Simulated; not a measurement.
# Ca2Ti2N4, r2SCAN: a self-consistent calculation at fixed positions

Program: an electronic-structure code (development build), plane waves with its own PAW datasets. The cell is strained, with displaced atoms. It was generated, and needn't be a real material.

## Input

Lengths are in Å, energies in eV and positions fractional. Keys for the starting density, mixing and convergence are left out.

```yaml
crystal:
  lattice:
    - [4.025767, 0.005238, 0.033635]
    - [0.004807, 3.732529, -0.032593]
    - [0.064442, -0.068036, 7.734845]
  atoms:
    - { symbol: Ca, position: [0.258071, 0.756855, 0.850752] }
    - { symbol: Ca, position: [0.746292, 0.239212, 0.153406] }
    - { symbol: Ti, position: [0.25158, 0.74842, 0.415981] }
    - { symbol: Ti, position: [0.74713, 0.256761, 0.578856] }
    - { symbol: "N", position: [0.243402, 0.256828, 0.526484] }
    - { symbol: "N", position: [0.750674, 0.757807, 0.473092] }
    - { symbol: "N", position: [0.249843, 0.759991, 0.162881] }
    - { symbol: "N", position: [0.742258, 0.245526, 0.835549] }
kpoints:
  mp_grid: { grid: [5, 5, 3], shift: [0.0, 0.0, 0.5] }
magnetization:
  spin_polarized: true
scf:
  occupations: { method: fermi_dirac }
hamiltonian:
  pseudopotentials: { kind: paw }
  xc: r2scan
basis:
  ecutwfc: 500
```

## Result

- Free energy: -10203.7902 eV per cell, -1275.4738 eV per atom (its zero depends on the PAW datasets)
- Energy extrapolated to zero smearing: -10203.7880 eV per cell
- Valence electrons: 64
- k-points at the start of the run: 38
- Spin: collinear, with every site's spin moment under 0.01 μB

Electrons near each atom are the smooth valence density's integral over a sphere (radii in Å: Ca 1.40, Ti 1.40, N 1.02). The spheres may overlap, only waves up to 11 Å⁻¹ are summed, and the values aren't ionic charges.

| Atom | Electrons |
|---|---|
| Ca 1 | 8.41 |
| Ca 2 | 8.41 |
| Ti 3 | 11.61 |
| Ti 4 | 11.61 |
| N 5 | 5.00 |
| N 6 | 5.01 |
| N 7 | 4.76 |
| N 8 | 4.74 |

Long-wave Fourier components of the smooth valence density, as its integral over the cell times exp(-iG·r), in electrons:

| h k l | d, Å | Re | Im |
|---|---|---|---|
| 0 0 1 | 7.733 | -13.1 | -0.42 |
| 1 0 0 | 4.025 | -0.77 | 0.00 |
| 0 0 2 | 3.867 | 8.33 | 0.40 |
| 0 1 0 | 3.732 | 0.70 | 0.01 |
| 1 0 1 | 3.595 | -3.57 | -0.62 |
| 1 0 -1 | 3.546 | 2.83 | 0.02 |
| 0 1 -1 | 3.385 | -4.77 | 0.72 |
| 0 1 1 | 3.338 | 6.53 | -0.14 |
| 1 0 2 | 2.812 | 13.9 | -0.22 |
| 1 0 -2 | 2.765 | -13.3 | 0.34 |
| 1 1 0 | 2.741 | 23.7 | 0.05 |
| 1 -1 0 | 2.733 | -23.6 | 0.15 |
| 0 1 -2 | 2.709 | 17.1 | -0.13 |
| 0 1 2 | 2.662 | -17.8 | 0.00 |

This state isn't known to be the ground state.
